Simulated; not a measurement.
# Mo2Ta2N2, PBE: a self-consistent calculation at fixed positions

Program: an electronic-structure code (development build), plane waves with its own PAW datasets. The cell is strained, with displaced atoms. It was generated, and needn't be a real material.

## Input

Lengths are in Å, energies in eV and positions fractional. Keys for the starting density, mixing and convergence are left out.

```yaml
crystal:
  lattice:
    - [3.119204, 0.002753, -0.082254]
    - [0.002753, 3.171372, 0.009637]
    - [-0.208238, 0.024397, 7.843382]
  atoms:
    - { symbol: Mo, position: [0.006713, 0.501369, 0.895526] }
    - { symbol: Mo, position: [0.507975, 0.993231, 0.115069] }
    - { symbol: Ta, position: [0.988891, 0.475313, 0.328145] }
    - { symbol: Ta, position: [0.521187, 0.002729, 0.662274] }
    - { symbol: "N", position: [0.005676, 0.507352, 0.621469] }
    - { symbol: "N", position: [0.526178, 0.992315, 0.384982] }
kpoints:
  mp_grid: { grid: [6, 6, 3], shift: [0.0, 0.0, 0.0] }
magnetization:
  spin_polarized: false
scf:
  occupations: { method: fermi_dirac, width: 0.0107 }
  lower_state_search: "off"
hamiltonian:
  pseudopotentials: { kind: paw }
  xc: pbe
basis:
  ecutwfc: 420
```

## Result

- Free energy: -30548.4297 eV per cell, -5091.4049 eV per atom (its zero depends on the PAW datasets)
- Energy extrapolated to zero smearing: -30548.4295 eV per cell
- Valence electrons: 64
- k-points at the start of the run: 56
- Spin: not polarised

Electrons near each atom are the smooth valence density's integral over a sphere (radii in Å: Mo 1.40, Ta 1.40, N 1.02). The spheres may overlap, only waves up to 11 Å⁻¹ are summed, and the values aren't ionic charges.

| Atom | Electrons |
|---|---|
| Mo 1 | 12.80 |
| Mo 2 | 12.93 |
| Ta 3 | 11.44 |
| Ta 4 | 11.41 |
| N 5 | 5.03 |
| N 6 | 5.06 |

Long-wave Fourier components of the smooth valence density, as its integral over the cell times exp(-iG·r), in electrons:

| h k l | d, Å | Re | Im |
|---|---|---|---|
| 0 0 1 | 7.835 | 1.23 | -0.86 |
| 0 0 2 | 3.917 | -4.19 | -0.80 |
| 0 1 0 | 3.171 | 0.09 | -0.46 |
| 1 0 0 | 3.116 | 0.09 | 1.97 |
| 1 0 -1 | 2.949 | 0.12 | -3.93 |
| 0 1 1 | 2.946 | -1.41 | -2.44 |
| 0 1 -1 | 2.933 | -0.15 | 3.59 |
| 1 0 1 | 2.844 | 1.21 | 2.03 |
| 0 0 3 | 2.612 | 7.94 | 1.41 |
| 1 0 -2 | 2.504 | -0.27 | -15.7 |
| 0 1 2 | 2.472 | 0.71 | -14.3 |
| 0 1 -2 | 2.457 | -0.84 | 15.3 |
| 1 0 2 | 2.378 | 0.29 | 13.5 |
| 1 1 0 | 2.225 | -23.5 | 0.47 |

This state isn't known to be the ground state.
